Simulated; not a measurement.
# YGeO3Mg4Pt2Si2, r2SCAN: a self-consistent calculation at fixed positions

Program: an electronic-structure code (development build), plane waves with its own PAW datasets. The cell is a stack of two films. It was generated, and needn't be a real material.

## Input

Lengths are in Å, energies in eV and positions fractional. Keys for the starting density, mixing and convergence are left out.

```yaml
crystal:
  lattice:
    - [4.72255, 0.006013, -0.000917]
    - [2.356066, -4.147592, 0.078821]
    - [-0.001955, -0.195237, 10.24596]
  atoms:
    - { symbol: "Y", position: [0.132366, 0.719197, 0.181138] }
    - { symbol: Ge, position: [0.695155, 0.419378, 0.055084] }
    - { symbol: O, position: [0.59491, 0.256409, 0.184866] }
    - { symbol: O, position: [0.602848, 0.762166, 0.19376] }
    - { symbol: O, position: [0.06757, 0.264917, 0.207742] }
    - { symbol: Mg, position: [0.712646, 0.720627, 0.349339] }
    - { symbol: Mg, position: [0.036484, 0.058528, 0.691015] }
    - { symbol: Mg, position: [0.720861, 0.703395, 0.5874] }
    - { symbol: Mg, position: [0.994621, 0.030052, 0.929459] }
    - { symbol: Pt, position: [0.700631, 0.704079, 0.81606] }
    - { symbol: Pt, position: [0.040171, 0.031728, 0.472854] }
    - { symbol: Si, position: [0.399531, 0.375665, 0.808246] }
    - { symbol: Si, position: [0.389042, 0.353374, 0.47967] }
kpoints:
  mp_grid: { grid: [5, 4, 2], shift: [0.0, 0.0, 0.0] }
magnetization:
  spin_polarized: false
scf:
  occupations: { method: fermi_dirac }
  lower_state_search: "off"
hamiltonian:
  pseudopotentials: { kind: paw }
  xc: r2scan
basis:
  ecutwfc: 500
```

## Result

- Free energy: -43922.6074 eV per cell, -3378.6621 eV per atom (its zero depends on the PAW datasets)
- Energy extrapolated to zero smearing: -43922.5281 eV per cell
- Valence electrons: 127
- k-points at the start of the run: 22
- Spin: not polarised

Electrons near each atom are the smooth valence density's integral over a sphere (radii in Å: Y 1.40, Ge 1.40, O 0.95, Mg 1.40, Pt 1.40, Si 1.40). The spheres may overlap, only waves up to 11 Å⁻¹ are summed, and the values aren't ionic charges.

| Atom | Electrons |
|---|---|
| Y 1 | 9.06 |
| Ge 2 | 13.96 |
| O 3 | 5.79 |
| O 4 | 5.83 |
| O 5 | 5.56 |
| Mg 6 | 10.08 |
| Mg 7 | 9.39 |
| Mg 8 | 9.28 |
| Mg 9 | 9.37 |
| Pt 10 | 17.07 |
| Pt 11 | 17.06 |
| Si 12 | 3.07 |
| Si 13 | 3.05 |

Long-wave Fourier components of the smooth valence density, as its integral over the cell times exp(-iG·r), in electrons:

| h k l | d, Å | Re | Im |
|---|---|---|---|
| 0 0 1 | 10.240 | 1.94 | -4.40 |
| 0 0 2 | 5.120 | -3.93 | -4.54 |
| 0 1 0 | 4.148 | 7.14 | 14.9 |
| 1 0 0 | 4.109 | 15.6 | 30.5 |
| 1 1 0 | 4.100 | 10.9 | -28.3 |
| 0 1 1 | 3.897 | -22.3 | 1.63 |
| 1 0 -1 | 3.839 | -5.14 | 3.48 |
| 1 1 1 | 3.831 | 14.2 | -2.03 |
| 0 1 -1 | 3.795 | -9.85 | -14.5 |
| 1 0 1 | 3.788 | -15.2 | 12.7 |
| 1 1 -1 | 3.782 | 1.08 | 5.10 |
| 0 0 3 | 3.413 | -21.3 | -1.46 |
| 0 1 2 | 3.285 | -3.28 | -3.45 |
| 1 0 -2 | 3.235 | 11.7 | -3.45 |

This state isn't known to be the ground state.
